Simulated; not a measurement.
# NaCrS2, HSE06: a self-consistent calculation at fixed positions

Program: an electronic-structure code (development build), plane waves with its own PAW datasets. The cell matches entry 9012108 of the Crystallography Open Database, at 1.013 times its volume per atom.

## Input

Lengths are in Å, energies in eV and positions fractional. Keys for the starting density, mixing and convergence are left out.

```yaml
crystal:
  lattice:
    - [1.78577361, 1.03101924, 6.48303963]
    - [-1.78577361, 1.03101924, 6.48303963]
    - [0.0, -2.06203847, 6.48303963]
  atoms:
    - { symbol: Na, position: [0.5, 0.5, 0.5], spin: 0.0 }
    - { symbol: Cr, position: [0.0, 0.0, 0.0], spin: 3.0 }
    - { symbol: S, position: [0.2667, 0.2667, 0.2667], spin: 0.0 }
    - { symbol: S, position: [0.7333, 0.7333, 0.7333], spin: 0.0 }
kpoints:
  mp_grid: { grid: [4, 4, 4], shift: [0, 0, 0] }
magnetization:
  spin_polarized: true
scf:
  occupations: { method: fermi_dirac, width: 0.0716 }
hamiltonian:
  pseudopotentials: { kind: paw }
  xc: hse06
basis:
  ecutwfc: 420
```

## Result

The hybrid ran on the mesh above. Its free energy and density were then corrected to a 6×6×6 mesh, by adding the change that a PBE run showed between the two meshes.

- Free energy: -6673.1862 eV per cell, -1668.2966 eV per atom (its zero depends on the PAW datasets)
- Valence electrons: 35
- k-points at the start of the run: 13
- Spin: collinear
- Total spin moment of the cell: about 3.0 μB

Electrons near each atom are the smooth valence density's integral over a sphere (radii in Å: Na 1.40, Cr 1.40, S 1.32). The spheres may overlap, only waves up to 11 Å⁻¹ are summed, and the values aren't ionic charges. The spin moments are the program's own, from other spheres that don't overlap.

| Atom | Electrons | Spin moment, μB |
|---|---|---|
| Na 1 | 8.30 | 0.00 |
| Cr 2 | 13.27 | 2.88 |
| S 3 | 5.46 | -0.09 |
| S 4 | 5.46 | -0.09 |

Long-wave Fourier components of the smooth valence density, as its integral over the cell times exp(-iG·r), in electrons:

| h k l | d, Å | Re | Im |
|---|---|---|---|
| 1 1 1 | 6.483 | 7.54 | 0.00 |
| 2 2 2 | 3.241 | 11.7 | 0.00 |
| 0 0 1 | 3.055 | 2.14 | 0.00 |
| 0 1 0 | 3.055 | 2.14 | 0.00 |
| 1 0 0 | 3.055 | 2.14 | 0.00 |
| 0 1 1 | 2.947 | 10.7 | 0.00 |
| 1 0 1 | 2.947 | 10.7 | 0.00 |
| 1 1 0 | 2.947 | 10.7 | 0.00 |
| 1 1 2 | 2.610 | 18.3 | 0.00 |
| 1 2 1 | 2.610 | 18.3 | 0.00 |
| 2 1 1 | 2.610 | 18.3 | 0.00 |
| 1 2 2 | 2.421 | 0.27 | 0.00 |
| 2 1 2 | 2.421 | 0.27 | 0.00 |
| 2 2 1 | 2.421 | 0.27 | 0.00 |

This state isn't known to be the ground state. A hybrid can settle in a wrong state on a partly filled d or f shell, so these values are doubtful.
